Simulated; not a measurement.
# Hg2Ce2Cs2Se6, PBEsol +U: a self-consistent calculation at fixed positions

Program: an electronic-structure code (development build), plane waves with its own PAW datasets. The cell is disordered. It was generated, and needn't be a real material.

## Input

Lengths are in Å, energies in eV and positions fractional. Keys for the starting density, mixing and convergence are left out.

```yaml
crystal:
  lattice:
    - [7.249648, 1.712335, 0.494115]
    - [-0.826819, 8.445349, 1.552751]
    - [1.693207, 0.552347, 6.424122]
  atoms:
    - { symbol: Hg, position: [0.82931, 0.860872, 0.825609] }
    - { symbol: Hg, position: [0.074089, 0.408698, 0.447704] }
    - { symbol: Ce, position: [0.40565, 0.472906, 0.60814] }
    - { symbol: Ce, position: [0.75379, 0.376025, 0.902173] }
    - { symbol: Cs, position: [0.378256, 0.717736, 0.047431] }
    - { symbol: Cs, position: [0.941572, 0.02969, 0.276714] }
    - { symbol: Se, position: [0.104055, 0.400617, 0.048839] }
    - { symbol: Se, position: [0.059142, 0.109171, 0.702049] }
    - { symbol: Se, position: [0.466753, 0.124027, 0.226468] }
    - { symbol: Se, position: [0.794875, 0.548326, 0.267303] }
    - { symbol: Se, position: [0.224662, 0.83117, 0.599704] }
    - { symbol: Se, position: [0.605936, 0.129495, 0.716713] }
kpoints:
  mp_grid: { grid: [3, 2, 3], shift: [0.5, 0.5, 0.0] }
magnetization:
  spin_polarized: false
scf:
  occupations: { method: fermi_dirac, width: 0.0119 }
hamiltonian:
  pseudopotentials: { kind: paw }
  xc: pbesol
  hubbard:
    projectors: all-electron-ortho-atomic
    sites: [{ species: Ce, l: f, u_eff: 4.25 }]
total_charge: -2
basis:
  ecutwfc: 420
```

## Result

- Free energy: -84007.0932 eV per cell, -7000.5911 eV per atom (its zero depends on the PAW datasets)
- Energy extrapolated to zero smearing: -84007.0900 eV per cell
- Valence electrons: 180
- k-points at the start of the run: 9
- Spin: not polarised

Electrons near each atom are the smooth valence density's integral over a sphere (radii in Å: Hg 1.40, Ce 1.40, Cs 1.40, Se 1.40). The spheres may overlap, only waves up to 11 Å⁻¹ are summed, and the values aren't ionic charges.

| Atom | Electrons |
|---|---|
| Hg 1 | 18.63 |
| Hg 2 | 18.74 |
| Ce 3 | 9.30 |
| Ce 4 | 9.31 |
| Cs 5 | 6.73 |
| Cs 6 | 6.73 |
| Se 7 | 15.11 |
| Se 8 | 15.02 |
| Se 9 | 14.81 |
| Se 10 | 15.01 |
| Se 11 | 14.97 |
| Se 12 | 14.95 |

Eigenvalues of the Hubbard occupation matrices (for one spin):

- Ce 3 4f: 0.00 0.00 0.00 0.01 0.01 0.01 0.52
- Ce 4 4f: 0.00 0.01 0.01 0.01 0.01 0.01 0.53

Long-wave Fourier components of the smooth valence density, as its integral over the cell times exp(-iG·r), in electrons:

| h k l | d, Å | Re | Im |
|---|---|---|---|
| 0 1 0 | 8.372 | -1.61 | -21.2 |
| 1 0 0 | 7.030 | 24.4 | 0.98 |
| 0 0 1 | 6.172 | -7.81 | 16.1 |
| 1 1 0 | 5.590 | -15.0 | 4.72 |
| 1 0 1 | 5.564 | -9.81 | 24.6 |
| 0 1 1 | 5.510 | -7.17 | 32.7 |
| 1 1 1 | 5.235 | -27.7 | 39.6 |
| 1 -1 0 | 5.199 | -11.4 | 5.05 |
| 0 1 -1 | 4.560 | 5.53 | -28.7 |
| 1 -1 1 | 4.202 | -5.87 | 18.3 |
| 0 2 0 | 4.186 | 20.0 | 12.0 |
| 1 0 -1 | 4.060 | -1.15 | 14.5 |
| 0 2 1 | 3.830 | -22.7 | -13.3 |
| 1 2 1 | 3.801 | 3.88 | -21.6 |

This state isn't known to be the ground state.
